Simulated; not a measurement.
# Cl6K2Mn, a composed functional: a self-consistent calculation at fixed positions

Program: an electronic-structure code (development build), plane waves with its own PAW datasets. The cell is a slab in vacuum. It was generated, and needn't be a real material.

## Input

Lengths are in Å, energies in eV and positions fractional. Keys for the starting density, mixing and convergence are left out.

```yaml
crystal:
  lattice:
    - [6.774886, 0.0, 0.0]
    - [-3.390622, -5.870085, 0.0]
    - [0.0, 0.0, 21.39125941]
  atoms:
    - { symbol: Cl, position: [0.265685, 0.202545, 0.40283004] }
    - { symbol: Cl, position: [0.794135, 0.183432, 0.4014186] }
    - { symbol: Cl, position: [0.967273, 0.552551, 0.53981061] }
    - { symbol: Cl, position: [0.461796, 0.57003, 0.53507116] }
    - { symbol: Cl, position: [0.474997, 0.024104, 0.52783417] }
    - { symbol: Cl, position: [0.806916, 0.729282, 0.39735856] }
    - { symbol: K, position: [0.251514, 0.693191, 0.40397424] }
    - { symbol: K, position: [0.94871, 0.036901, 0.52939531] }
    - { symbol: Mn, position: [0.267531, 0.703524, 0.60264144] }
kpoints:
  mp_grid: { grid: [3, 3, 1], shift: [0.0, 0.0, 0.0] }
magnetization:
  spin_polarized: false
scf:
  occupations: { method: fermi_dirac }
  lower_state_search: "off"
hamiltonian:
  pseudopotentials: { kind: paw }
  xc:
    exchange: { pbe: { weight: 1.0, kappa: 0.592, mu: 0.117 } }
    correlation: { pbe: { weight: 1.0, beta: 0.0818 } }
efield:
  axis: 3
  dipole_correction: true
basis:
  ecutwfc: 420
```

## Result

- Free energy: -13201.3341 eV per cell, -1466.8149 eV per atom (its zero depends on the PAW datasets)
- Energy extrapolated to zero smearing: -13201.0790 eV per cell
- Valence electrons: 75
- k-points at the start of the run: 5
- Spin: not polarised

Electrons near each atom are the smooth valence density's integral over a sphere (radii in Å: Cl 1.28, K 1.40, Mn 1.40). The spheres may overlap, only waves up to 11 Å⁻¹ are summed, and the values aren't ionic charges.

| Atom | Electrons |
|---|---|
| Cl 1 | 5.98 |
| Cl 2 | 5.98 |
| Cl 3 | 6.16 |
| Cl 4 | 6.09 |
| Cl 5 | 6.08 |
| Cl 6 | 5.98 |
| K 7 | 7.79 |
| K 8 | 7.80 |
| Mn 9 | 14.13 |

Long-wave Fourier components of the smooth valence density, as the integral over the cell of the density times exp(-iG·r), in electrons:

| h k l | d, Å | Re | Im |
|---|---|---|---|
| 0 0 1 | 21.391 | -65.0 | -2.36 |
| 0 0 2 | 10.696 | 39.4 | 1.76 |
| 0 0 3 | 7.130 | -9.39 | 2.81 |
| 0 1 0 | 5.870 | -0.96 | 16.1 |
| 1 -1 0 | 5.869 | -12.7 | 9.23 |
| 1 0 0 | 5.867 | 2.65 | -13.9 |
| 0 1 1 | 5.661 | -6.82 | -16.1 |
| 0 1 -1 | 5.661 | 7.33 | -10.1 |
| 1 -1 1 | 5.660 | 7.34 | -15.1 |
| 1 -1 -1 | 5.660 | 13.0 | -0.81 |
| 1 0 1 | 5.658 | 4.44 | 8.76 |
| 1 0 -1 | 5.658 | -8.97 | 13.4 |
| 0 0 4 | 5.348 | -13.6 | -9.84 |
| 0 1 2 | 5.146 | 12.8 | 10.0 |

This state isn't known to be the ground state. Spin polarisation was switched off, and a magnetic state may lie much lower.
